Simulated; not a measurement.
# Cl4Rb2Mn, PBE +U: a self-consistent calculation at fixed positions

Program: an electronic-structure code (development build), plane waves with its own PAW datasets. The cell matches entry 2106322 of the Crystallography Open Database, at 1.039 times its volume per atom.

## Input

Lengths are in Å, energies in eV and positions fractional. Keys for the starting density, mixing and convergence are left out.

```yaml
crystal:
  lattice:
    - [-2.55740798, 2.55740798, 8.17357718]
    - [2.55740798, -2.55740798, 8.17357718]
    - [2.55740798, 2.55740798, -8.17357718]
  atoms:
    - { symbol: Cl, position: [0.1546, 0.1546, 0.0] }
    - { symbol: Cl, position: [0.8454, 0.8454, 0.0] }
    - { symbol: Rb, position: [0.3551, 0.3551, 0.0] }
    - { symbol: Rb, position: [0.6449, 0.6449, 0.0] }
    - { symbol: Cl, position: [0.5, 0.0, 0.5] }
    - { symbol: Cl, position: [0.0, 0.5, 0.5] }
    - { symbol: Mn, position: [0.0, 0.0, 0.0], spin: 4.5, spin_axis: [-0.28613, 0.28613, 0.91447] }
kpoints:
  mp_grid: { grid: [4, 4, 5], shift: [0.0, 0.0, 0.0] }
magnetization:
  noncollinear: true
  spin_orbit: false
scf:
  occupations: { method: fermi_dirac }
hamiltonian:
  pseudopotentials: { kind: paw }
  xc: pbe
  hubbard:
    projectors: all-electron-ortho-atomic
    sites: [{ species: Mn, l: d, u_eff: 6.05 }]
basis:
  ecutwfc: 420
```

## Result

- Free energy: -14762.0039 eV per cell, -2108.8577 eV per atom (its zero depends on the PAW datasets)
- Energy extrapolated to zero smearing: -14762.0039 eV per cell
- Valence electrons: 61
- k-points at the start of the run: 42
- Spin: spinor wavefunctions
- Total spin moment of the cell: about (-1.4, 1.4, 4.6) μB

Electrons near each atom are the smooth valence density's integral over a sphere (radii in Å: Cl 1.28, Rb 1.40, Mn 1.40). The spheres may overlap, only waves up to 11 Å⁻¹ are summed, and the values aren't ionic charges. The spin moments are the program's own, under a smooth weight round each atom that overlaps its neighbours', so an atom can show some of a neighbour's spin and they needn't add up to the total.

| Atom | Electrons | Spin moment (x, y, z), μB |
|---|---|---|
| Cl 1 | 6.23 | -0.01, 0.01, 0.03 |
| Cl 2 | 6.23 | -0.01, 0.01, 0.03 |
| Rb 3 | 7.44 | 0.00, 0.00, 0.00 |
| Rb 4 | 7.44 | 0.00, 0.00, 0.00 |
| Cl 5 | 6.27 | -0.02, 0.02, 0.06 |
| Cl 6 | 6.27 | -0.02, 0.02, 0.06 |
| Mn 7 | 13.78 | -1.24, 1.24, 3.97 |

Eigenvalues of the Hubbard occupation matrices (spin and orbital together):

- Mn 7 3d: 0.02 0.02 0.02 0.06 0.08 0.99 0.99 1.00 1.00 1.00

Long-wave Fourier components of the smooth valence density, as its integral over the cell times exp(-iG·r), in electrons:

| h k l | d, Å | Re | Im |
|---|---|---|---|
| 1 1 -1 | 8.174 | 18.3 | 0.00 |
| 0 1 0 | 4.881 | 10.9 | 0.00 |
| 0 1 -1 | 4.881 | 10.9 | 0.00 |
| 1 0 0 | 4.881 | 10.9 | 0.00 |
| 1 0 -1 | 4.881 | 10.9 | 0.00 |
| 2 2 -2 | 4.087 | 4.31 | 0.00 |
| 1 2 -2 | 3.729 | 12.1 | 0.00 |
| 1 2 -1 | 3.729 | 12.1 | 0.00 |
| 2 1 -2 | 3.729 | 12.1 | 0.00 |
| 2 1 -1 | 3.729 | 12.1 | 0.00 |
| 0 0 1 | 3.617 | 21.5 | 0.00 |
| 1 -1 0 | 3.617 | 21.5 | 0.00 |
| 0 2 -1 | 3.307 | -2.56 | 0.00 |
| 1 1 0 | 3.307 | -2.56 | 0.00 |

This state isn't known to be the ground state.
